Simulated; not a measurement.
# Eu2P2Ag2, PBE: a self-consistent calculation at fixed positions

Program: an electronic-structure code (development build), plane waves with its own PAW datasets. The cell is a known structure type with other elements put in, then strained and with its atoms displaced. It was generated, and needn't be a real material.

## Input

Lengths are in Å, energies in eV and positions fractional. Keys for the starting density, mixing and convergence are left out.

```yaml
crystal:
  lattice:
    - [2.184579, 3.880867, -0.009542]
    - [-2.274921, 3.933026, -0.034469]
    - [0.044749, -0.045615, 8.048899]
  atoms:
    - { symbol: Eu, position: [0.003131, 0.003384, 0.01167] }
    - { symbol: Eu, position: [0.01137, 0.99937, 0.501798] }
    - { symbol: P, position: [0.329244, 0.324908, 0.252487] }
    - { symbol: P, position: [0.673858, 0.658585, 0.748516] }
    - { symbol: Ag, position: [0.344547, 0.337471, 0.754367] }
    - { symbol: Ag, position: [0.657877, 0.67244, 0.257298] }
kpoints:
  mp_grid: { grid: [5, 5, 3], shift: [0.5, 0.0, 0.0] }
magnetization:
  spin_polarized: false
scf:
  occupations: { method: fermi_dirac }
  lower_state_search: "off"
hamiltonian:
  pseudopotentials: { kind: paw }
  xc: pbe
basis:
  ecutwfc: 420
```

## Result

- Free energy: -34216.4695 eV per cell, -5702.7449 eV per atom (its zero depends on the PAW datasets)
- Energy extrapolated to zero smearing: -34215.5664 eV per cell
- Valence electrons: 82
- k-points at the start of the run: 38
- Spin: not polarised

Electrons near each atom are the smooth valence density's integral over a sphere (radii in Å: Eu 1.40, P 1.39, Ag 1.40). The spheres may overlap, only waves up to 11 Å⁻¹ are summed, and the values aren't ionic charges.

| Atom | Electrons |
|---|---|
| Eu 1 | 14.68 |
| Eu 2 | 14.69 |
| P 3 | 4.45 |
| P 4 | 4.42 |
| Ag 5 | 18.15 |
| Ag 6 | 18.17 |

Long-wave Fourier components of the smooth valence density, as its integral over the cell times exp(-iG·r), in electrons:

| h k l | d, Å | Re | Im |
|---|---|---|---|
| 0 0 1 | 8.048 | -0.48 | -0.94 |
| 0 0 2 | 4.024 | -11.8 | 0.20 |
| 0 1 0 | 3.911 | 6.02 | 0.10 |
| 1 1 0 | 3.906 | 7.16 | -0.89 |
| 1 0 0 | 3.834 | 4.36 | -0.92 |
| 0 1 -1 | 3.539 | -20.0 | 0.52 |
| 1 1 -1 | 3.529 | 21.0 | 0.74 |
| 1 1 1 | 3.499 | -20.6 | 1.64 |
| 0 1 1 | 3.497 | 20.1 | -2.82 |
| 1 0 1 | 3.467 | 19.0 | -1.09 |
| 1 0 -1 | 3.456 | -18.7 | 0.55 |
| 0 1 -2 | 2.826 | 31.9 | 1.99 |
| 1 1 -2 | 2.818 | 30.2 | 0.99 |
| 1 1 2 | 2.787 | 30.3 | -3.67 |

This state isn't known to be the ground state.
